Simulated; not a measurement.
# YSi2Ru2, a composed functional: a self-consistent calculation at fixed positions

Program: an electronic-structure code (development build), plane waves with its own PAW datasets. The cell is a known structure type with other elements put in, at an estimated volume. It was generated, and needn't be a real material.

## Input

Lengths are in Å, energies in eV and positions fractional. Keys for the starting density, mixing and convergence are left out.

```yaml
crystal:
  lattice:
    - [0.0, 4.106762, 0.0]
    - [4.106762, 0.0, 0.0]
    - [2.053381, 2.053381, -5.053222]
  atoms:
    - { symbol: "Y", position: [0.0, 0.0, 0.0] }
    - { symbol: Si, position: [0.375, 0.375, 0.25] }
    - { symbol: Si, position: [0.625, 0.625, 0.75] }
    - { symbol: Ru, position: [0.75, 0.25, 0.5] }
    - { symbol: Ru, position: [0.25, 0.75, 0.5] }
kpoints:
  mp_grid: { grid: [5, 5, 4], shift: [0.5, 0.5, 0.0] }
magnetization:
  spin_polarized: false
scf:
  occupations: { method: fermi_dirac }
  lower_state_search: "off"
hamiltonian:
  pseudopotentials: { kind: paw }
  xc: { exchange: r2scan, correlation: pbesol }
basis:
  ecutwfc: 500
```

## Result

- Free energy: -16950.3179 eV per cell, -3390.0636 eV per atom (its zero depends on the PAW datasets)
- Energy extrapolated to zero smearing: -16950.2722 eV per cell
- Valence electrons: 51
- k-points at the start of the run: 33
- Spin: not polarised

Electrons near each atom are the smooth valence density's integral over a sphere (radii in Å: Y 1.40, Si 1.40, Ru 1.40). The spheres may overlap, only waves up to 11 Å⁻¹ are summed, and the values aren't ionic charges.

| Atom | Electrons |
|---|---|
| Y 1 | 8.77 |
| Si 2 | 3.91 |
| Si 3 | 3.91 |
| Ru 4 | 15.42 |
| Ru 5 | 15.42 |

Long-wave Fourier components of the smooth valence density, as its integral over the cell times exp(-iG·r), in electrons:

| h k l | d, Å | Re | Im |
|---|---|---|---|
| 0 0 1 | 5.053 | -18.6 | 0.00 |
| 0 1 0 | 3.805 | 3.99 | 0.00 |
| 0 1 1 | 3.805 | 3.99 | 0.00 |
| 1 0 0 | 3.805 | 3.99 | 0.00 |
| 1 0 1 | 3.805 | 3.99 | 0.00 |
| 1 1 1 | 2.904 | -11.8 | 0.00 |
| 1 -1 0 | 2.904 | -11.8 | 0.00 |
| 0 1 2 | 2.605 | 5.32 | 0.00 |
| 0 1 -1 | 2.605 | 5.32 | 0.00 |
| 1 0 2 | 2.605 | 5.32 | 0.00 |
| 1 0 -1 | 2.605 | 5.32 | 0.00 |
| 0 0 2 | 2.527 | 18.9 | 0.00 |
| 1 1 0 | 2.518 | 20.2 | 0.00 |
| 1 1 2 | 2.518 | 20.2 | 0.00 |

This state isn't known to be the ground state.
